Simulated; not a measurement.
# K7GaH8, PBE: a self-consistent calculation at fixed positions

Program: an electronic-structure code (development build), plane waves with its own PAW datasets. The cell is a crystal's, with a point defect. It was generated, and needn't be a real material.

## Input

Lengths are in Å, energies in eV and positions fractional. Keys for the starting density, mixing and convergence are left out.

```yaml
crystal:
  lattice:
    - [0.002589, 5.534253, 5.541499]
    - [8.327676, -0.002423, 2.777056]
    - [5.547931, 0.003641, -5.542552]
  atoms:
    - { symbol: K, position: [0.024741, 0.990953, 0.011943] }
    - { symbol: K, position: [0.505583, 0.980304, 0.006811] }
    - { symbol: K, position: [0.00638, 0.991349, 0.522112] }
    - { symbol: K, position: [0.988143, 0.478494, 0.244237] }
    - { symbol: K, position: [0.491271, 0.998521, 0.506105] }
    - { symbol: K, position: [0.510561, 0.492299, 0.265608] }
    - { symbol: Ga, position: [0.99374, 0.482359, 0.747857] }
    - { symbol: K, position: [0.525946, 0.484333, 0.7717] }
    - { symbol: H, position: [0.504884, 0.256487, 0.111457] }
    - { symbol: H, position: [0.000547, 0.274339, 0.140601] }
    - { symbol: H, position: [0.494984, 0.24199, 0.625931] }
    - { symbol: H, position: [0.483911, 0.759087, 0.349022] }
    - { symbol: H, position: [0.973635, 0.25011, 0.639267] }
    - { symbol: H, position: [0.9917, 0.774226, 0.348215] }
    - { symbol: H, position: [0.515119, 0.736215, 0.888094] }
    - { symbol: H, position: [0.963063, 0.768332, 0.840415] }
kpoints:
  mp_grid: { grid: [3, 3, 4], shift: [0.0, 0.0, 0.5] }
magnetization:
  spin_polarized: false
scf:
  occupations: { method: fermi_dirac }
  lower_state_search: "off"
hamiltonian:
  pseudopotentials: { kind: paw }
  xc: pbe
basis:
  ecutwfc: 420
```

## Result

- Free energy: -14675.3341 eV per cell, -917.2084 eV per atom (its zero depends on the PAW datasets)
- Energy extrapolated to zero smearing: -14675.3341 eV per cell
- Valence electrons: 84
- k-points at the start of the run: 18
- Spin: not polarised

Electrons near each atom are the smooth valence density's integral over a sphere (radii in Å: K 1.40, Ga 1.40, H 0.66). The spheres may overlap, only waves up to 11 Å⁻¹ are summed, and the values aren't ionic charges.

| Atom | Electrons |
|---|---|
| K 1 | 7.86 |
| K 2 | 7.84 |
| K 3 | 7.84 |
| K 4 | 7.87 |
| K 5 | 7.84 |
| K 6 | 7.85 |
| Ga 7 | 11.50 |
| K 8 | 7.84 |
| H 9 | 0.59 |
| H 10 | 0.62 |
| H 11 | 0.61 |
| H 12 | 0.61 |
| H 13 | 0.61 |
| H 14 | 0.59 |
| H 15 | 0.62 |
| H 16 | 0.60 |

Long-wave Fourier components of the smooth valence density, as its integral over the cell times exp(-iG·r), in electrons:

| h k l | d, Å | Re | Im |
|---|---|---|---|
| 0 1 1 | 6.691 | 0.16 | -2.63 |
| 1 0 -1 | 6.683 | 0.55 | -4.71 |
| 0 1 0 | 6.408 | -3.91 | -1.54 |
| 1 1 0 | 6.402 | -3.83 | -5.64 |
| 1 0 0 | 5.538 | 4.03 | 1.58 |
| 0 0 1 | 5.088 | 0.63 | 4.44 |
| 1 -1 -1 | 5.086 | -0.43 | 4.15 |
| 0 2 1 | 4.274 | -0.57 | 6.04 |
| 1 1 -1 | 4.271 | -0.23 | 2.61 |
| 1 2 0 | 3.925 | 3.61 | 3.19 |
| 1 -1 -2 | 3.921 | 4.06 | -2.74 |
| 1 2 1 | 3.751 | -0.04 | 2.94 |
| 1 1 1 | 3.747 | 0.13 | -4.83 |
| 2 1 -1 | 3.747 | -0.38 | 1.62 |

This state isn't known to be the ground state.
